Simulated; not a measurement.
# Nb12Tl4, r2SCAN: a self-consistent calculation at fixed positions

Program: an electronic-structure code (development build), plane waves with its own PAW datasets. The cell is a slab in vacuum. It was generated, and needn't be a real material.

## Input

Lengths are in Å, energies in eV and positions fractional. Keys for the starting density, mixing and convergence are left out.

```yaml
crystal:
  lattice:
    - [7.709725, 0.0, 0.0]
    - [3.849218, 6.687124, 0.0]
    - [0.0, 0.0, 14.715263]
  atoms:
    - { symbol: Nb, position: [0.30351, 0.041609, 0.185225] }
    - { symbol: Nb, position: [0.624904, 0.381187, 0.396727] }
    - { symbol: Nb, position: [0.056858, 0.786358, 0.19026] }
    - { symbol: Nb, position: [0.360783, 0.130304, 0.40135] }
    - { symbol: Nb, position: [0.109158, 0.374524, 0.074216] }
    - { symbol: Nb, position: [0.473902, 0.708272, 0.292858] }
    - { symbol: Nb, position: [0.388638, 0.619039, 0.075394] }
    - { symbol: Nb, position: [0.687454, 0.964236, 0.282824] }
    - { symbol: Nb, position: [0.644343, 0.130397, 0.079847] }
    - { symbol: Nb, position: [0.970862, 0.454646, 0.289012] }
    - { symbol: Nb, position: [0.798616, 0.280711, 0.187254] }
    - { symbol: Nb, position: [0.136991, 0.631832, 0.40355] }
    - { symbol: Tl, position: [0.039586, 0.042695, 0.026799] }
    - { symbol: Tl, position: [0.375337, 0.380573, 0.239059] }
    - { symbol: Tl, position: [0.716102, 0.705309, 0.13355] }
    - { symbol: Tl, position: [0.039623, 0.053863, 0.348442] }
kpoints:
  mp_grid: { grid: [3, 3, 1], shift: [0.5, 0.0, 0.0] }
magnetization:
  spin_polarized: false
scf:
  occupations: { method: fermi_dirac }
  lower_state_search: "off"
hamiltonian:
  pseudopotentials: { kind: paw }
  xc: r2scan
basis:
  ecutwfc: 500
```

## Result

- Free energy: -100579.5370 eV per cell, -6286.2211 eV per atom (its zero depends on the PAW datasets)
- Energy extrapolated to zero smearing: -100579.2195 eV per cell
- Valence electrons: 208
- k-points at the start of the run: 5
- Spin: not polarised

Electrons near each atom are the smooth valence density's integral over a sphere (radii in Å: Nb 1.40, Tl 1.40). The spheres may overlap, only waves up to 11 Å⁻¹ are summed, and the values aren't ionic charges.

| Atom | Electrons |
|---|---|
| Nb 1 | 11.20 |
| Nb 2 | 11.07 |
| Nb 3 | 11.16 |
| Nb 4 | 11.03 |
| Nb 5 | 11.05 |
| Nb 6 | 11.20 |
| Nb 7 | 11.03 |
| Nb 8 | 11.18 |
| Nb 9 | 11.15 |
| Nb 10 | 11.15 |
| Nb 11 | 11.30 |
| Nb 12 | 10.99 |
| Tl 13 | 11.44 |
| Tl 14 | 11.56 |
| Tl 15 | 11.54 |
| Tl 16 | 11.51 |

Long-wave Fourier components of the smooth valence density, as its integral over the cell times exp(-iG·r), in electrons:

| h k l | d, Å | Re | Im |
|---|---|---|---|
| 0 0 1 | 14.715 | 22.8 | -146 |
| 0 0 2 | 7.358 | -30.4 | -9.91 |
| 0 1 0 | 6.687 | 2.15 | -12.4 |
| 1 0 0 | 6.682 | 2.79 | -10.3 |
| 1 1 0 | 6.677 | 10.7 | 2.01 |
| 0 1 1 | 6.088 | 1.68 | 1.16 |
| 0 1 -1 | 6.088 | 10.8 | -0.43 |
| 1 0 1 | 6.084 | 4.36 | 6.39 |
| 1 0 -1 | 6.084 | 10.1 | 2.71 |
| 1 1 1 | 6.080 | 5.19 | -6.52 |
| 1 1 -1 | 6.080 | 3.26 | -3.16 |
| 0 1 2 | 4.949 | 6.20 | -8.21 |
| 0 1 -2 | 4.949 | -2.64 | -7.00 |
| 1 0 2 | 4.947 | 13.3 | -8.82 |

This state isn't known to be the ground state.
